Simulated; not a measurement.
# TiO, r2SCAN +U: a self-consistent calculation at fixed positions

Program: an electronic-structure code (development build), plane waves with its own PAW datasets. The cell is a known structure type with other elements put in, at an estimated volume. It was generated, and needn't be a real material.

## Input

Lengths are in Å, energies in eV and positions fractional. Keys for the starting density, mixing and convergence are left out.

```yaml
crystal:
  lattice:
    - [0.0, 2.2683051, 2.2683051]
    - [2.2683051, 0.0, 2.2683051]
    - [2.2683051, 2.2683051, 0.0]
  atoms:
    - { symbol: Ti, position: [0.0, 0.0, 0.0], spin: 2.0 }
    - { symbol: O, position: [0.5, 0.5, 0.5] }
kpoints:
  mp_grid: { grid: [7, 7, 7], shift: [0.0, 0.0, 0.0] }
magnetization:
  spin_polarized: true
scf:
  occupations: { method: fermi_dirac, width: 0.0168 }
hamiltonian:
  pseudopotentials: { kind: paw }
  xc: r2scan
  hubbard:
    projectors: all-electron-ortho-atomic
    sites: [{ species: Ti, l: d, u_eff: 3.95 }]
basis:
  ecutwfc: 500
```

## Result

- Free energy: -3073.2662 eV per cell, -1536.6331 eV per atom (its zero depends on the PAW datasets)
- Energy extrapolated to zero smearing: -3073.2662 eV per cell
- Valence electrons: 18
- k-points at the start of the run: 172 (the crystal's symmetry wasn't imposed)
- Spin: collinear
- Total spin moment of the cell: about 2.0 μB

Electrons near each atom are the smooth valence density's integral over a sphere (radii in Å: Ti 1.40, O 0.95). The spheres may overlap, only waves up to 11 Å⁻¹ are summed, and the values aren't ionic charges. The spin moments are the program's own, from other spheres that don't overlap.

| Atom | Electrons | Spin moment, μB |
|---|---|---|
| Ti 1 | 10.90 | 1.47 |
| O 2 | 5.77 | 0.06 |

Eigenvalues of the Hubbard occupation matrices (spin up; spin down):

- Ti 1 3d: 0.07 0.11 0.11 0.98 0.98; 0.04 0.04 0.04 0.10 0.10

Long-wave Fourier components of the smooth valence density, as its integral over the cell times exp(-iG·r), in electrons:

| h k l | d, Å | Re | Im |
|---|---|---|---|
| 0 0 1 | 2.619 | 2.46 | 0.00 |
| 0 1 0 | 2.619 | 2.53 | 0.00 |
| 1 0 0 | 2.619 | 2.46 | 0.00 |
| 1 1 1 | 2.619 | 2.46 | 0.00 |
| 0 1 1 | 2.268 | 9.32 | 0.00 |
| 1 0 1 | 2.268 | 9.32 | 0.00 |
| 1 1 0 | 2.268 | 9.32 | 0.00 |
| 0 1 -1 | 1.604 | 5.68 | 0.00 |
| 1 0 -1 | 1.604 | 5.45 | 0.00 |
| 1 1 2 | 1.604 | 5.45 | 0.00 |
| 1 2 1 | 1.604 | 5.68 | 0.00 |
| 1 -1 0 | 1.604 | 5.68 | 0.00 |
| 2 1 1 | 1.604 | 5.45 | 0.00 |
| 0 1 2 | 1.368 | 0.89 | 0.00 |

This state isn't known to be the ground state.
